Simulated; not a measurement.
# Ti4B2O8, a composed functional +U: a self-consistent calculation at fixed positions

Program: an electronic-structure code (development build), plane waves with its own PAW datasets. The cell is a known structure type with other elements put in, at an estimated volume. It was generated, and needn't be a real material.

## Input

Lengths are in Å, energies in eV and positions fractional. Keys for the starting density, mixing and convergence are left out.

```yaml
crystal:
  lattice:
    - [0.0, 4.034398, 4.034398]
    - [4.034398, 0.0, 4.034398]
    - [4.034398, 4.034398, 0.0]
  atoms:
    - { symbol: Ti, position: [0.625, 0.625, 0.625] }
    - { symbol: Ti, position: [0.125, 0.625, 0.625] }
    - { symbol: Ti, position: [0.625, 0.625, 0.125] }
    - { symbol: Ti, position: [0.625, 0.125, 0.625] }
    - { symbol: B, position: [0.0, 0.0, 0.0] }
    - { symbol: B, position: [0.25, 0.25, 0.25] }
    - { symbol: O, position: [0.3658, 0.3658, 0.3658] }
    - { symbol: O, position: [0.3474, 0.8842, 0.8842] }
    - { symbol: O, position: [0.3658, 0.3658, 0.9026] }
    - { symbol: O, position: [0.8842, 0.3474, 0.8842] }
    - { symbol: O, position: [0.9026, 0.3658, 0.3658] }
    - { symbol: O, position: [0.8842, 0.8842, 0.8842] }
    - { symbol: O, position: [0.3658, 0.9026, 0.3658] }
    - { symbol: O, position: [0.8842, 0.8842, 0.3474] }
kpoints:
  mp_grid: { grid: [4, 4, 4], shift: [0.0, 0.0, 0.0] }
magnetization:
  spin_polarized: false
scf:
  occupations: { method: fermi_dirac, width: 0.025 }
  lower_state_search: "off"
hamiltonian:
  pseudopotentials: { kind: paw }
  xc: { exchange: { rpw86: 0.63, b88: 0.37 }, correlation: vwn5 }
  hubbard:
    projectors: all-electron-ortho-atomic
    sites: [{ species: Ti, l: d, u: 5.74, j: 0.56 }]
basis:
  ecutwfc: 420
```

## Result

- Free energy: -15107.9147 eV per cell, -1079.1368 eV per atom (its zero depends on the PAW datasets)
- Energy extrapolated to zero smearing: -15107.8965 eV per cell
- Valence electrons: 102
- k-points at the start of the run: 8
- Spin: not polarised

Electrons near each atom are the smooth valence density's integral over a sphere (radii in Å: Ti 1.40, B 1.15, O 0.95). The spheres may overlap, only waves up to 11 Å⁻¹ are summed, and the values aren't ionic charges.

| Atom | Electrons |
|---|---|
| Ti 1 | 11.41 |
| Ti 2 | 11.41 |
| Ti 3 | 11.41 |
| Ti 4 | 11.41 |
| B 5 | 3.48 |
| B 6 | 3.48 |
| O 7 | 5.87 |
| O 8 | 5.87 |
| O 9 | 5.87 |
| O 10 | 5.87 |
| O 11 | 5.87 |
| O 12 | 5.87 |
| O 13 | 5.87 |
| O 14 | 5.87 |

Eigenvalues of the Hubbard occupation matrices (for one spin):

- Ti 1 3d: 0.10 0.10 0.18 0.18 0.68
- Ti 2 3d: 0.10 0.10 0.18 0.18 0.68
- Ti 3 3d: 0.10 0.10 0.18 0.18 0.68
- Ti 4 3d: 0.10 0.10 0.18 0.18 0.68

Long-wave Fourier components of the smooth valence density, as its integral over the cell times exp(-iG·r), in electrons:

| h k l | d, Å | Re | Im |
|---|---|---|---|
| 0 0 1 | 4.659 | -8.76 | 8.76 |
| 0 1 0 | 4.659 | -8.76 | 8.76 |
| 1 0 0 | 4.659 | -8.76 | 8.76 |
| 1 1 1 | 4.659 | -8.76 | -8.76 |
| 0 1 -1 | 2.853 | 2.83 | 0.00 |
| 1 0 -1 | 2.853 | 2.83 | 0.00 |
| 1 1 2 | 2.853 | 2.83 | 0.00 |
| 1 2 1 | 2.853 | 2.83 | 0.00 |
| 1 -1 0 | 2.853 | 2.83 | 0.00 |
| 2 1 1 | 2.853 | 2.83 | 0.00 |
| 0 1 2 | 2.433 | 9.81 | 9.81 |
| 0 2 1 | 2.433 | 9.81 | 9.81 |
| 1 0 2 | 2.433 | 9.81 | 9.81 |
| 1 2 2 | 2.433 | 9.81 | -9.81 |

A later search on this cell and these settings reached a lower state, so the state above isn't the ground state.
